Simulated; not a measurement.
# O, HSE06: a self-consistent calculation at fixed positions

Program: an electronic-structure code (development build), plane waves with its own PAW datasets. The system is an isolated atom, molecule or cluster in a periodic box.

## Input

Lengths are in Å, energies in eV and positions fractional. Keys for the starting density, mixing and convergence are left out.

```yaml
crystal:
  lattice:
    - [8.181115, 0.0, 0.0]
    - [0.0, 8.181115, 0.0]
    - [0.0, 0.0, 8.181115]
  atoms:
    - { symbol: O, position: [0.5, 0.5, 0.5], spin: 1.0 }
kpoints:
  mp_grid: { grid: [1, 1, 1], shift: [0, 0, 0] }
magnetization:
  spin_polarized: true
scf:
  occupations: { method: fermi_dirac }
hamiltonian:
  pseudopotentials: { kind: paw }
  xc: hse06
basis:
  ecutwfc: 420
total_charge: -1
```

## Result

- Free energy: -565.5021 eV per cell, -565.5021 eV per atom (its zero depends on the PAW datasets)
- Valence electrons: 7
- Spin: collinear
- Total spin moment of the cell: about 1.0 μB

Electrons near each atom are the smooth valence density's integral over a sphere (radii in Å: O 0.95). The spheres may overlap, only waves up to 11 Å⁻¹ are summed, and the values aren't ionic charges. The spin moments are the program's own, from other spheres that don't overlap.

| Atom | Electrons | Spin moment, μB |
|---|---|---|
| O 1 | 5.31 | 1.00 |

Long-wave Fourier components of the smooth valence density, as its integral over the cell times exp(-iG·r), in electrons:

| h k l | d, Å | Re | Im |
|---|---|---|---|
| 0 0 1 | 8.181 | -6.47 | 0.00 |
| 0 1 0 | 8.181 | -6.50 | 0.00 |
| 1 0 0 | 8.181 | -6.50 | 0.00 |
| 0 1 1 | 5.785 | 5.99 | 0.00 |
| 0 1 -1 | 5.785 | 6.10 | 0.00 |
| 1 0 1 | 5.785 | 6.10 | 0.00 |
| 1 0 -1 | 5.785 | 5.99 | 0.00 |
| 1 1 0 | 5.785 | 5.98 | 0.00 |
| 1 -1 0 | 5.785 | 6.15 | 0.00 |
| 1 1 1 | 4.723 | -5.60 | 0.00 |
| 1 1 -1 | 4.723 | -5.60 | 0.00 |
| 1 -1 1 | 4.723 | -5.84 | 0.00 |
| 1 -1 -1 | 4.723 | -5.65 | 0.00 |
| 0 0 2 | 4.091 | 5.28 | 0.00 |

This state isn't known to be the ground state.
